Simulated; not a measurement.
# Ga4NaCd6, RPBE: a self-consistent calculation at fixed positions

Program: an electronic-structure code (development build), plane waves with its own PAW datasets. The cell is a stack of two films. It was generated, and needn't be a real material.

## Input

Lengths are in Å, energies in eV and positions fractional. Keys for the starting density, mixing and convergence are left out.

```yaml
crystal:
  lattice:
    - [3.919701, 0.007672, 0.067119]
    - [1.059321, -5.85325, 0.027962]
    - [0.230497, -0.022137, 13.254168]
  atoms:
    - { symbol: Ga, position: [0.116834, 0.696951, 0.234697] }
    - { symbol: Ga, position: [0.289796, 0.311093, 0.318623] }
    - { symbol: Na, position: [0.709277, 0.390475, 0.109899] }
    - { symbol: Ga, position: [0.471337, 0.957011, 0.189096] }
    - { symbol: Ga, position: [0.111799, 0.83411, 0.0061] }
    - { symbol: Cd, position: [0.767278, 0.192208, 0.563113] }
    - { symbol: Cd, position: [0.226694, 0.169987, 0.748006] }
    - { symbol: Cd, position: [0.769111, 0.170253, 0.939486] }
    - { symbol: Cd, position: [0.792453, 0.704623, 0.406038] }
    - { symbol: Cd, position: [0.265162, 0.645633, 0.591118] }
    - { symbol: Cd, position: [0.75606, 0.652354, 0.81729] }
kpoints:
  mp_grid: { grid: [5, 3, 2], shift: [0.0, 0.0, 0.5] }
magnetization:
  spin_polarized: false
scf:
  occupations: { method: fermi_dirac, width: 0.0213 }
  lower_state_search: "off"
hamiltonian:
  pseudopotentials: { kind: paw }
  xc: rpbe
basis:
  ecutwfc: 420
```

## Result

- Free energy: -66217.2701 eV per cell, -6019.7518 eV per atom (its zero depends on the PAW datasets)
- Energy extrapolated to zero smearing: -66217.2632 eV per cell
- Valence electrons: 181
- k-points at the start of the run: 15
- Spin: not polarised

Electrons near each atom are the smooth valence density's integral over a sphere (radii in Å: Ga 1.40, Na 1.40, Cd 1.40). The spheres may overlap, only waves up to 11 Å⁻¹ are summed, and the values aren't ionic charges.

| Atom | Electrons |
|---|---|
| Ga 1 | 12.11 |
| Ga 2 | 11.75 |
| Na 3 | 8.34 |
| Ga 4 | 11.93 |
| Ga 5 | 11.81 |
| Cd 6 | 18.57 |
| Cd 7 | 18.60 |
| Cd 8 | 18.79 |
| Cd 9 | 18.66 |
| Cd 10 | 18.58 |
| Cd 11 | 18.57 |

Long-wave Fourier components of the smooth valence density, as its integral over the cell times exp(-iG·r), in electrons:

| h k l | d, Å | Re | Im |
|---|---|---|---|
| 0 0 1 | 13.248 | -4.64 | 9.79 |
| 0 0 2 | 6.624 | -4.42 | 2.51 |
| 0 1 0 | 5.855 | 0.03 | 6.10 |
| 0 1 1 | 5.362 | 34.5 | -3.34 |
| 0 1 -1 | 5.349 | 0.14 | -8.86 |
| 0 0 3 | 4.416 | -4.13 | 18.8 |
| 0 1 2 | 4.394 | -1.45 | -6.98 |
| 0 1 -2 | 4.380 | 11.7 | 3.76 |
| 1 0 0 | 3.857 | 9.97 | 12.3 |
| 1 0 1 | 3.737 | -4.39 | 14.6 |
| 1 0 -1 | 3.670 | 9.53 | 2.72 |
| 0 1 3 | 3.531 | 10.7 | -5.16 |
| 0 1 -3 | 3.520 | -3.53 | -16.9 |
| 1 1 0 | 3.518 | 3.66 | 9.59 |

This state isn't known to be the ground state.
